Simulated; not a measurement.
# SNd, a composed functional: a self-consistent calculation at fixed positions

Program: an electronic-structure code (development build), plane waves with its own PAW datasets. The cell is a known structure type with other elements put in, at an estimated volume. It was generated, and needn't be a real material.

## Input

Lengths are in Å, energies in eV and positions fractional. Keys for the starting density, mixing and convergence are left out.

```yaml
crystal:
  lattice:
    - [0.0, 2.78019, 2.78019]
    - [2.78019, 0.0, 2.78019]
    - [2.78019, 2.78019, 0.0]
  atoms:
    - { symbol: S, position: [0.5, 0.5, 0.5], spin: 0.0 }
    - { symbol: Nd, position: [0.0, 0.0, 0.0], spin: 3.0 }
kpoints:
  mp_grid: { grid: [6, 6, 6], shift: [0, 0, 0] }
magnetization:
  spin_polarized: true
scf:
  occupations: { method: gaussian, width: 0.0996 }
hamiltonian:
  pseudopotentials: { kind: paw }
  xc: { preset: r2scan0, exx: 0.262 }
basis:
  ecutwfc: 500
```

## Result

- Free energy: -8253.9817 eV per cell, -4126.9909 eV per atom (its zero depends on the PAW datasets)
- Energy extrapolated to zero smearing: -8253.9812 eV per cell
- Valence electrons: 20
- k-points at the start of the run: 16
- Spin: collinear
- Total spin moment of the cell: about 3.1 μB

Electrons near each atom are the smooth valence density's integral over a sphere (radii in Å: S 1.32, Nd 1.40). The spheres may overlap, only waves up to 11 Å⁻¹ are summed, and the values aren't ionic charges. The spin moments are the program's own, from other spheres that don't overlap.

| Atom | Electrons | Spin moment, μB |
|---|---|---|
| S 1 | 5.62 | -0.03 |
| Nd 2 | 11.57 | 3.01 |

Long-wave Fourier components of the smooth valence density, as its integral over the cell times exp(-iG·r), in electrons:

| h k l | d, Å | Re | Im |
|---|---|---|---|
| 0 0 1 | 3.210 | 4.06 | 0.00 |
| 0 1 0 | 3.210 | 4.06 | 0.00 |
| 1 0 0 | 3.210 | 4.06 | 0.00 |
| 1 1 1 | 3.210 | 4.06 | 0.00 |
| 0 1 1 | 2.780 | 8.18 | 0.00 |
| 1 0 1 | 2.780 | 8.18 | 0.00 |
| 1 1 0 | 2.780 | 8.18 | 0.00 |
| 0 1 -1 | 1.966 | 3.71 | 0.00 |
| 1 0 -1 | 1.966 | 3.71 | 0.00 |
| 1 1 2 | 1.966 | 3.71 | 0.00 |
| 1 2 1 | 1.966 | 3.71 | 0.00 |
| 1 -1 0 | 1.966 | 3.71 | 0.00 |
| 2 1 1 | 1.966 | 3.71 | 0.00 |
| 0 1 2 | 1.677 | 1.61 | 0.00 |

This state isn't known to be the ground state. A hybrid can settle in a wrong state on a partly filled d or f shell, so these values are doubtful.
